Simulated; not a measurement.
# Be18O18, PBEsol +U: a self-consistent calculation at fixed positions

Program: an electronic-structure code (development build), plane waves with its own PAW datasets. The cell is a crystal's, with a point defect. It was generated, and needn't be a real material.

## Input

Lengths are in Å, energies in eV and positions fractional. Keys for the starting density, mixing and convergence are left out.

```yaml
crystal:
  lattice:
    - [8.15921174, 0.0, 0.0]
    - [-4.07960587, 7.06608464, 0.0]
    - [0.0, 0.0, 4.39237565]
  atoms:
    - { symbol: Be, position: [0.111111111, 0.888888889, 0.0] }
    - { symbol: Be, position: [0.111111111, 0.222222222, 0.0] }
    - { symbol: Be, position: [0.120714562, 0.560357281, 0.005229079] }
    - { symbol: Be, position: [0.444444444, 0.888888889, 0.0] }
    - { symbol: Be, position: [0.444444444, 0.222222222, 0.0] }
    - { symbol: Be, position: [0.444444444, 0.555555556, 0.0] }
    - { symbol: Be, position: [0.777777778, 0.888888889, 0.0] }
    - { symbol: Be, position: [0.772976053, 0.212618772, 0.005229079] }
    - { symbol: Be, position: [0.772976053, 0.560357281, 0.005229079] }
    - { symbol: Be, position: [0.222222222, 0.777777778, 0.5] }
    - { symbol: Be, position: [0.222222222, 0.111111111, 0.5] }
    - { symbol: Be, position: [0.222222222, 0.444444444, 0.5] }
    - { symbol: Be, position: [0.555555556, 0.777777778, 0.5] }
    - { symbol: Be, position: [0.555555556, 0.111111111, 0.5] }
    - { symbol: Be, position: [0.555555556, 0.444444444, 0.5] }
    - { symbol: Be, position: [0.888888889, 0.777777778, 0.5] }
    - { symbol: Be, position: [0.888888889, 0.111111111, 0.5] }
    - { symbol: Be, position: [0.888888889, 0.444444444, 0.483689826] }
    - { symbol: O, position: [0.111111111, 0.888888889, 0.379] }
    - { symbol: O, position: [0.111111111, 0.222222222, 0.379] }
    - { symbol: O, position: [0.111111111, 0.555555556, 0.379] }
    - { symbol: O, position: [0.444444444, 0.888888889, 0.379] }
    - { symbol: O, position: [0.444444444, 0.222222222, 0.379] }
    - { symbol: O, position: [0.444444444, 0.555555556, 0.379] }
    - { symbol: O, position: [0.777777778, 0.888888889, 0.379] }
    - { symbol: O, position: [0.777777778, 0.222222222, 0.379] }
    - { symbol: O, position: [0.777777778, 0.555555556, 0.379] }
    - { symbol: O, position: [0.222222222, 0.777777778, 0.879] }
    - { symbol: O, position: [0.222222222, 0.111111111, 0.879] }
    - { symbol: O, position: [0.222222222, 0.444444444, 0.879] }
    - { symbol: O, position: [0.555555556, 0.777777778, 0.879] }
    - { symbol: O, position: [0.555555556, 0.111111111, 0.879] }
    - { symbol: O, position: [0.555555556, 0.444444444, 0.879] }
    - { symbol: O, position: [0.888888889, 0.777777778, 0.879] }
    - { symbol: O, position: [0.888888889, 0.111111111, 0.879] }
    - { symbol: O, position: [0.888888889, 0.444444444, 0.879], spin: 1.0 }
kpoints:
  mp_grid: { grid: [3, 3, 4], shift: [0.0, 0.0, 0.5] }
magnetization:
  spin_polarized: true
scf:
  occupations: { method: gaussian, width: 0.0164 }
hamiltonian:
  pseudopotentials: { kind: paw }
  xc: pbesol
  hubbard:
    projectors: all-electron-ortho-atomic
    sites: [{ species: O, l: p, u_eff: 7.82 }]
basis:
  ecutwfc: 420
total_charge: 1
```

## Result

- Free energy: -11752.2714 eV per cell, -326.4520 eV per atom (its zero depends on the PAW datasets)
- Energy extrapolated to zero smearing: -11752.2714 eV per cell
- Valence electrons: 143
- k-points at the start of the run: 18 (the crystal's symmetry wasn't imposed)
- Spin: collinear
- Total spin moment of the cell: about 1.0 μB

Electrons near each atom are the smooth valence density's integral over a sphere (radii in Å: Be 1.31, O 0.95). The spheres may overlap, only waves up to 11 Å⁻¹ are summed, and the values aren't ionic charges. The spin moments are the program's own, from other spheres that don't overlap.

| Atom | Electrons | Spin moment, μB |
|---|---|---|
| Be 1 | 4.22 | 0.00 |
| Be 2 | 4.22 | 0.00 |
| Be 3 | 4.19 | 0.00 |
| Be 4 | 4.21 | 0.00 |
| Be 5 | 4.22 | 0.00 |
| Be 6 | 4.22 | 0.00 |
| Be 7 | 4.21 | 0.00 |
| Be 8 | 4.14 | 0.01 |
| Be 9 | 4.19 | 0.00 |
| Be 10 | 4.22 | 0.00 |
| Be 11 | 4.21 | 0.00 |
| Be 12 | 4.22 | 0.00 |
| Be 13 | 4.22 | 0.00 |
| Be 14 | 4.22 | 0.00 |
| Be 15 | 4.22 | 0.00 |
| Be 16 | 4.22 | 0.00 |
| Be 17 | 4.22 | 0.00 |
| Be 18 | 4.21 | 0.00 |
| O 19 | 5.97 | 0.00 |
| O 20 | 5.97 | 0.00 |
| O 21 | 5.98 | 0.01 |
| O 22 | 5.97 | 0.00 |
| O 23 | 5.97 | 0.00 |
| O 24 | 5.97 | 0.00 |
| O 25 | 5.97 | 0.00 |
| O 26 | 5.97 | 0.02 |
| O 27 | 5.98 | 0.01 |
| O 28 | 5.97 | 0.02 |
| O 29 | 5.97 | 0.00 |
| O 30 | 5.98 | 0.00 |
| O 31 | 5.97 | 0.00 |
| O 32 | 5.97 | 0.02 |
| O 33 | 5.98 | 0.00 |
| O 34 | 5.97 | 0.02 |
| O 35 | 5.97 | 0.02 |
| O 36 | 5.61 | 0.65 |

Long-wave Fourier components of the smooth valence density, as its integral over the cell times exp(-iG·r), in electrons:

| h k l | d, Å | Re | Im |
|---|---|---|---|
| 1 0 0 | 7.066 | -0.39 | -0.29 |
| 1 -1 0 | 7.066 | 0.44 | 0.19 |
| 0 1 0 | 7.066 | 0.38 | 0.19 |
| 0 0 1 | 4.392 | -0.31 | -0.48 |
| 2 -1 0 | 4.080 | 0.24 | 0.41 |
| 1 1 0 | 4.080 | 0.19 | 0.34 |
| 1 -2 0 | 4.080 | -0.39 | 0.01 |
| 1 0 1 | 3.730 | -0.05 | -0.44 |
| 1 0 -1 | 3.730 | -0.51 | 0.09 |
| 1 -1 1 | 3.730 | 0.18 | 0.49 |
| 1 -1 -1 | 3.730 | 0.41 | -0.18 |
| 0 1 1 | 3.730 | 0.13 | 0.39 |
| 0 1 -1 | 3.730 | 0.39 | -0.18 |
| 2 0 0 | 3.533 | -0.10 | -0.49 |

This state isn't known to be the ground state.
